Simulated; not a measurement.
# TiLa3O8, PBE: a self-consistent calculation at fixed positions

Program: an electronic-structure code (development build), plane waves with its own PAW datasets. The cell is a known structure type with other elements put in, then strained and with its atoms displaced. It was generated, and needn't be a real material.

## Input

Lengths are in Å, energies in eV and positions fractional. Keys for the starting density, mixing and convergence are left out.

```yaml
crystal:
  lattice:
    - [-3.378365, 3.32862, 3.714045]
    - [3.350344, -3.425789, 3.775162]
    - [3.320948, 3.368372, -3.799928]
  atoms:
    - { symbol: Ti, position: [0.995807, 0.990128, 0.994458] }
    - { symbol: La, position: [0.49845, 0.484058, 0.009421] }
    - { symbol: La, position: [0.751318, 0.241363, 0.48315] }
    - { symbol: La, position: [0.271431, 0.760448, 0.502452] }
    - { symbol: O, position: [0.290657, 0.299926, 0.263251] }
    - { symbol: O, position: [0.686002, 0.939681, 0.989361] }
    - { symbol: O, position: [0.070659, 0.048189, 0.728356] }
    - { symbol: O, position: [0.948586, 0.673294, 0.00026] }
    - { symbol: O, position: [0.217962, 0.225556, 0.413017] }
    - { symbol: O, position: [0.780248, 0.172871, 0.005548] }
    - { symbol: O, position: [0.802063, 0.78884, 0.616325] }
    - { symbol: O, position: [0.188948, 0.771368, 0.996194] }
kpoints:
  mp_grid: { grid: [4, 4, 4], shift: [0.0, 0.0, 0.0] }
magnetization:
  spin_polarized: false
scf:
  occupations: { method: fermi_dirac }
  lower_state_search: "off"
hamiltonian:
  pseudopotentials: { kind: paw }
  xc: pbe
basis:
  ecutwfc: 420
```

## Result

- Free energy: -25784.8194 eV per cell, -2148.7349 eV per atom (its zero depends on the PAW datasets)
- Energy extrapolated to zero smearing: -25784.6776 eV per cell
- Valence electrons: 93
- k-points at the start of the run: 36
- Spin: not polarised

Electrons near each atom are the smooth valence density's integral over a sphere (radii in Å: Ti 1.40, La 1.40, O 0.95). The spheres may overlap, only waves up to 11 Å⁻¹ are summed, and the values aren't ionic charges.

| Atom | Electrons |
|---|---|
| Ti 1 | 13.87 |
| La 2 | 8.27 |
| La 3 | 8.20 |
| La 4 | 8.22 |
| O 5 | 6.05 |
| O 6 | 6.00 |
| O 7 | 5.69 |
| O 8 | 5.81 |
| O 9 | 5.93 |
| O 10 | 5.91 |
| O 11 | 5.73 |
| O 12 | 5.74 |

Long-wave Fourier components of the smooth valence density, as its integral over the cell times exp(-iG·r), in electrons:

| h k l | d, Å | Re | Im |
|---|---|---|---|
| 0 1 -1 | 5.056 | 16.0 | 0.07 |
| 1 0 -1 | 5.000 | 14.7 | 0.94 |
| 0 1 0 | 4.961 | 14.6 | 0.53 |
| 1 0 0 | 4.928 | 13.8 | -0.43 |
| 1 -1 0 | 4.767 | 14.1 | -0.02 |
| 0 0 1 | 4.685 | 13.8 | 0.55 |
| 1 1 -1 | 3.744 | 9.40 | 4.95 |
| 1 -1 1 | 3.347 | 6.47 | 0.74 |
| 1 -1 -1 | 3.335 | 3.96 | -1.84 |
| 0 2 -1 | 2.963 | 16.2 | -8.60 |
| 1 1 -2 | 2.959 | 16.9 | 9.82 |
| 2 0 -1 | 2.926 | 14.4 | -8.81 |
| 1 1 0 | 2.892 | 12.1 | 8.60 |
| 1 -2 1 | 2.814 | 1.67 | 13.8 |

This state isn't known to be the ground state.
